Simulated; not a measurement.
# Yb4Co8, PBE: a self-consistent calculation at fixed positions

Program: an electronic-structure code (development build), plane waves with its own PAW datasets. The cell is strained, with displaced atoms. It was generated, and needn't be a real material.

## Input

Lengths are in Å, energies in eV and positions fractional. Keys for the starting density, mixing and convergence are left out.

```yaml
crystal:
  lattice:
    - [-3.616599, 7.084558, 3.567139]
    - [3.490872, -0.045233, 3.531878]
    - [3.468091, 3.479251, -0.022451]
  atoms:
    - { symbol: Yb, position: [0.003198, 0.987926, 0.014842] }
    - { symbol: Yb, position: [0.494748, 0.499318, 0.008789] }
    - { symbol: Yb, position: [0.130764, 0.373543, 0.245226] }
    - { symbol: Yb, position: [0.614837, 0.874361, 0.246055] }
    - { symbol: Co, position: [0.323928, 0.95699, 0.598952] }
    - { symbol: Co, position: [0.806254, 0.448295, 0.613822] }
    - { symbol: Co, position: [0.054457, 0.690038, 0.626421] }
    - { symbol: Co, position: [0.559507, 0.188894, 0.622446] }
    - { symbol: Co, position: [0.314487, 0.907825, 0.133995] }
    - { symbol: Co, position: [0.815247, 0.425295, 0.132749] }
    - { symbol: Co, position: [0.313985, 0.439703, 0.640392] }
    - { symbol: Co, position: [0.815958, 0.925433, 0.617629] }
kpoints:
  mp_grid: { grid: [3, 4, 5], shift: [0.0, 0.0, 0.0] }
magnetization:
  spin_polarized: false
scf:
  occupations: { method: fermi_dirac }
  lower_state_search: "off"
hamiltonian:
  pseudopotentials: { kind: paw }
  xc: pbe
basis:
  ecutwfc: 420
```

## Result

- Free energy: -96189.5170 eV per cell, -8015.7931 eV per atom (its zero depends on the PAW datasets)
- Energy extrapolated to zero smearing: -96188.9535 eV per cell
- Valence electrons: 232
- k-points at the start of the run: 31
- Spin: not polarised

Electrons near each atom are the smooth valence density's integral over a sphere (radii in Å: Yb 1.40, Co 1.39). The spheres may overlap, only waves up to 11 Å⁻¹ are summed, and the values aren't ionic charges.

| Atom | Electrons |
|---|---|
| Yb 1 | 22.19 |
| Yb 2 | 22.24 |
| Yb 3 | 22.21 |
| Yb 4 | 22.21 |
| Co 5 | 16.90 |
| Co 6 | 16.86 |
| Co 7 | 16.87 |
| Co 8 | 16.89 |
| Co 9 | 16.91 |
| Co 10 | 16.85 |
| Co 11 | 16.88 |
| Co 12 | 16.87 |

Long-wave Fourier components of the smooth valence density, as the integral over the cell of the density times exp(-iG·r), in electrons:

| h k l | d, Å | Re | Im |
|---|---|---|---|
| 1 0 0 | 8.241 | -2.79 | -1.73 |
| 0 1 0 | 4.274 | -0.99 | 3.19 |
| 1 0 1 | 4.227 | -0.81 | -2.52 |
| 0 1 1 | 4.198 | -1.57 | -1.56 |
| 2 0 0 | 4.121 | 2.15 | 6.19 |
| 1 -1 0 | 4.093 | -1.82 | -3.86 |
| 0 0 1 | 4.058 | -4.17 | -3.71 |
| 1 1 1 | 4.023 | -2.46 | -4.79 |
| 1 1 0 | 3.552 | -0.87 | 1.41 |
| 2 0 1 | 3.521 | 1.08 | -4.08 |
| 1 -1 -1 | 3.510 | -3.28 | 2.40 |
| 2 -1 0 | 3.261 | 7.59 | -4.57 |
| 1 0 -1 | 3.245 | 2.45 | -2.27 |
| 2 1 1 | 3.223 | 1.57 | -4.31 |

This state isn't known to be the ground state. Spin polarisation was switched off, and a magnetic state may lie much lower.
